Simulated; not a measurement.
# Pb2Ti2O6, PBE +U: a self-consistent calculation at fixed positions

Program: an electronic-structure code (development build), plane waves with its own PAW datasets. The cell matches entry 2107528 of the Crystallography Open Database, at 1.013 times its volume per atom.

## Input

Lengths are in Å, energies in eV and positions fractional. Keys for the starting density, mixing and convergence are left out.

```yaml
crystal:
  lattice:
    - [7.93555759, 0.0, 0.0]
    - [0.0, 3.96777879, 0.0]
    - [0.0, 0.0, 4.03386994]
  atoms:
    - { symbol: Pb, position: [0.0, 0.0, 0.0] }
    - { symbol: Pb, position: [0.5, 0.0, 0.0] }
    - { symbol: Ti, position: [0.25, 0.5, 0.523] }
    - { symbol: Ti, position: [0.75, 0.5, 0.523] }
    - { symbol: O, position: [0.25, 0.5, 0.061] }
    - { symbol: O, position: [0.75, 0.5, 0.061] }
    - { symbol: O, position: [0.25, 0.0, 0.563] }
    - { symbol: O, position: [0.75, 0.0, 0.563] }
    - { symbol: O, position: [0.0, 0.5, 0.563] }
    - { symbol: O, position: [0.5, 0.5, 0.563] }
kpoints:
  mp_grid: { grid: [3, 5, 5], shift: [0.0, 0.5, 0.5] }
magnetization:
  spin_polarized: true
scf:
  occupations: { method: fermi_dirac }
hamiltonian:
  pseudopotentials: { kind: paw }
  xc: pbe
  hubbard:
    projectors: all-electron-ortho-atomic
    sites: [{ species: Ti, l: d, u_eff: 2.99 }]
basis:
  ecutwfc: 420
```

## Result

- Free energy: -32219.6723 eV per cell, -3221.9672 eV per atom (its zero depends on the PAW datasets)
- Energy extrapolated to zero smearing: -32219.6723 eV per cell
- Valence electrons: 88
- k-points at the start of the run: 18
- Spin: collinear, with every site's spin moment under 0.01 μB

Electrons near each atom are the smooth valence density's integral over a sphere (radii in Å: Pb 1.40, Ti 1.40, O 0.95). The spheres may overlap, only waves up to 11 Å⁻¹ are summed, and the values aren't ionic charges.

| Atom | Electrons |
|---|---|
| Pb 1 | 11.78 |
| Pb 2 | 11.78 |
| Ti 3 | 11.72 |
| Ti 4 | 11.72 |
| O 5 | 5.69 |
| O 6 | 5.69 |
| O 7 | 5.70 |
| O 8 | 5.70 |
| O 9 | 5.70 |
| O 10 | 5.70 |

Long-wave Fourier components of the smooth valence density, as its integral over the cell times exp(-iG·r), in electrons:

| h k l | d, Å | Re | Im |
|---|---|---|---|
| 0 0 1 | 4.034 | -7.61 | 6.51 |
| 2 0 0 | 3.968 | -8.61 | 0.00 |
| 0 1 0 | 3.968 | -8.61 | 0.00 |
| 2 0 1 | 2.829 | 19.4 | 1.30 |
| 2 0 -1 | 2.829 | 19.4 | -1.30 |
| 0 1 1 | 2.829 | 19.4 | 1.30 |
| 0 1 -1 | 2.829 | 19.4 | -1.30 |
| 2 1 0 | 2.806 | 18.7 | 0.00 |
| 2 -1 0 | 2.806 | 18.7 | 0.00 |
| 2 1 1 | 2.303 | 19.8 | -6.75 |
| 2 1 -1 | 2.303 | 19.8 | 6.75 |
| 2 -1 1 | 2.303 | 19.8 | -6.75 |
| 2 -1 -1 | 2.303 | 19.8 | 6.75 |
| 0 0 2 | 2.017 | 30.9 | -15.8 |

This state isn't known to be the ground state.
